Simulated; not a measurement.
# O8Ti, a composed functional: a self-consistent calculation at fixed positions

Program: an electronic-structure code (development build), plane waves with its own PAW datasets. The cell is a known structure type with other elements put in, then strained and with its atoms displaced. It was generated, and needn't be a real material.

## Input

Lengths are in Å, energies in eV and positions fractional. Keys for the starting density, mixing and convergence are left out.

```yaml
crystal:
  lattice:
    - [-0.059721, 0.023469, 3.130175]
    - [3.233018, -3.272219, 1.476369]
    - [3.365916, 3.345396, -1.603748]
  atoms:
    - { symbol: O, position: [0.331999, 0.985581, 0.684693] }
    - { symbol: O, position: [0.362135, 0.33098, 0.016533] }
    - { symbol: O, position: [0.661626, 0.988735, 0.330682] }
    - { symbol: O, position: [0.650129, 0.665498, 0.007719] }
    - { symbol: Ti, position: [0.001214, 0.993791, 0.983611] }
    - { symbol: O, position: [0.996378, 0.329625, 0.344536] }
    - { symbol: O, position: [0.274115, 0.691318, 0.310675] }
    - { symbol: O, position: [0.994917, 0.676566, 0.653721] }
    - { symbol: O, position: [0.664472, 0.346435, 0.703752] }
kpoints:
  mp_grid: { grid: [4, 3, 2], shift: [0, 0, 0] }
magnetization:
  spin_polarized: false
scf:
  occupations: { method: methfessel_paxton, width: 0.0653 }
hamiltonian:
  pseudopotentials: { kind: paw }
  xc: { preset: r2scan0, exx: 0.235 }
basis:
  ecutwfc: 500
```

## Result

The hybrid ran on the mesh above. Its free energy and density were then corrected to a 6×4×4 mesh, by adding the change that an r2SCAN run showed between the two meshes.

- Free energy: -7010.7048 eV per cell, -778.9672 eV per atom (its zero depends on the PAW datasets)
- Valence electrons: 60
- k-points at the start of the run: 14
- Spin: not polarised

Electrons near each atom are the smooth valence density's integral over a sphere (radii in Å: O 0.95, Ti 1.40). The spheres may overlap, only waves up to 11 Å⁻¹ are summed, and the values aren't ionic charges.

| Atom | Electrons |
|---|---|
| O 1 | 5.43 |
| O 2 | 5.36 |
| O 3 | 5.33 |
| O 4 | 5.38 |
| Ti 5 | 11.33 |
| O 6 | 5.21 |
| O 7 | 5.27 |
| O 8 | 5.26 |
| O 9 | 5.28 |

Long-wave Fourier components of the smooth valence density, as its integral over the cell times exp(-iG·r), in electrons:

| h k l | d, Å | Re | Im |
|---|---|---|---|
| 0 0 1 | 4.732 | 5.71 | 0.55 |
| 0 1 0 | 4.627 | 4.78 | 1.79 |
| 0 1 -1 | 3.320 | 2.28 | -1.18 |
| 0 1 1 | 3.297 | 3.26 | -0.06 |
| 1 0 -1 | 2.869 | 0.85 | 0.58 |
| 1 0 0 | 2.847 | 2.99 | -0.33 |
| 1 1 -1 | 2.813 | 3.25 | -1.66 |
| 1 1 0 | 2.785 | 3.76 | 0.39 |
| 0 0 2 | 2.366 | 0.50 | 0.93 |
| 0 2 0 | 2.313 | 1.41 | 2.49 |
| 1 0 -2 | 2.188 | 3.41 | -1.48 |
| 1 -1 -1 | 2.183 | 2.10 | -1.79 |
| 1 -1 0 | 2.176 | 1.04 | -1.84 |
| 1 1 -2 | 2.166 | 0.10 | -0.64 |

This state isn't known to be the ground state.
